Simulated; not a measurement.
# CoSe3SnCu2, PBE +U: a self-consistent calculation at fixed positions

Program: an electronic-structure code (development build), plane waves with its own PAW datasets. The cell is a crystal's, with a point defect. It was generated, and needn't be a real material.

## Input

Lengths are in Å, energies in eV and positions fractional. Keys for the starting density, mixing and convergence are left out.

```yaml
crystal:
  lattice:
    - [-0.009964, 5.5795, 0.005449]
    - [5.682804, -0.009964, -0.054694]
    - [2.891015, 2.779329, -5.615612]
  atoms:
    - { symbol: Co, position: [0.991614, 0.015771, 0.997051], spin: 3.0 }
    - { symbol: Se, position: [0.606938, 0.083966, 0.273135] }
    - { symbol: Se, position: [0.869468, 0.897241, 0.721745] }
    - { symbol: Se, position: [0.131193, 0.6344, 0.249182] }
    - { symbol: Sn, position: [0.500152, 0.498375, 0.014814] }
    - { symbol: Cu, position: [0.762845, 0.278958, 0.502992], spin: 1.0 }
    - { symbol: Cu, position: [0.249204, 0.749685, 0.498011], spin: 1.0 }
kpoints:
  mp_grid: { grid: [4, 4, 3], shift: [0.0, 0.0, 0.0] }
magnetization:
  spin_polarized: true
scf:
  occupations: { method: fermi_dirac }
hamiltonian:
  pseudopotentials: { kind: paw }
  xc: pbe
  hubbard:
    sites:
      - { species: Co, l: d, u_eff: 4.44 }
      - { species: Cu, l: d, u_eff: 1.86 }
    projectors: all-electron-ortho-atomic
basis:
  ecutwfc: 420
```

## Result

- Free energy: -40804.7845 eV per cell, -5829.2549 eV per atom (its zero depends on the PAW datasets)
- Energy extrapolated to zero smearing: -40804.7334 eV per cell
- Valence electrons: 117
- k-points at the start of the run: 26
- Spin: collinear
- Total spin moment of the cell: about 2.1 μB

Electrons near each atom are the smooth valence density's integral over a sphere (radii in Å: Co 1.39, Se 1.40, Sn 1.40, Cu 1.40). The spheres may overlap, only waves up to 11 Å⁻¹ are summed, and the values aren't ionic charges. The spin moments are the program's own, from other spheres that don't overlap.

| Atom | Electrons | Spin moment, μB |
|---|---|---|
| Co 1 | 16.18 | 1.86 |
| Se 2 | 15.20 | 0.00 |
| Se 3 | 15.16 | 0.01 |
| Se 4 | 15.24 | 0.00 |
| Sn 5 | 12.33 | 0.01 |
| Cu 6 | 18.44 | 0.01 |
| Cu 7 | 18.55 | 0.01 |

Long-wave Fourier components of the smooth valence density, as its integral over the cell times exp(-iG·r), in electrons:

| h k l | d, Å | Re | Im |
|---|---|---|---|
| 0 0 1 | 5.590 | -12.4 | -14.9 |
| 0 1 1 | 5.106 | -0.90 | 7.15 |
| 0 1 0 | 5.026 | 14.5 | 10.3 |
| 1 0 0 | 4.996 | 13.3 | 9.28 |
| 1 0 1 | 4.989 | -9.60 | 9.61 |
| 1 -1 0 | 3.988 | -21.2 | 4.12 |
| 1 1 1 | 3.974 | 4.62 | 3.81 |
| 1 -1 -1 | 3.270 | 51.9 | -30.4 |
| 1 1 2 | 3.258 | 53.8 | -39.4 |
| 1 -1 1 | 3.224 | 50.4 | 35.8 |
| 1 1 0 | 3.220 | 49.3 | 29.0 |
| 0 1 2 | 3.144 | -5.21 | -8.63 |
| 1 0 -1 | 3.102 | 13.0 | -11.2 |
| 1 0 2 | 3.096 | 1.27 | -8.78 |

This state isn't known to be the ground state.
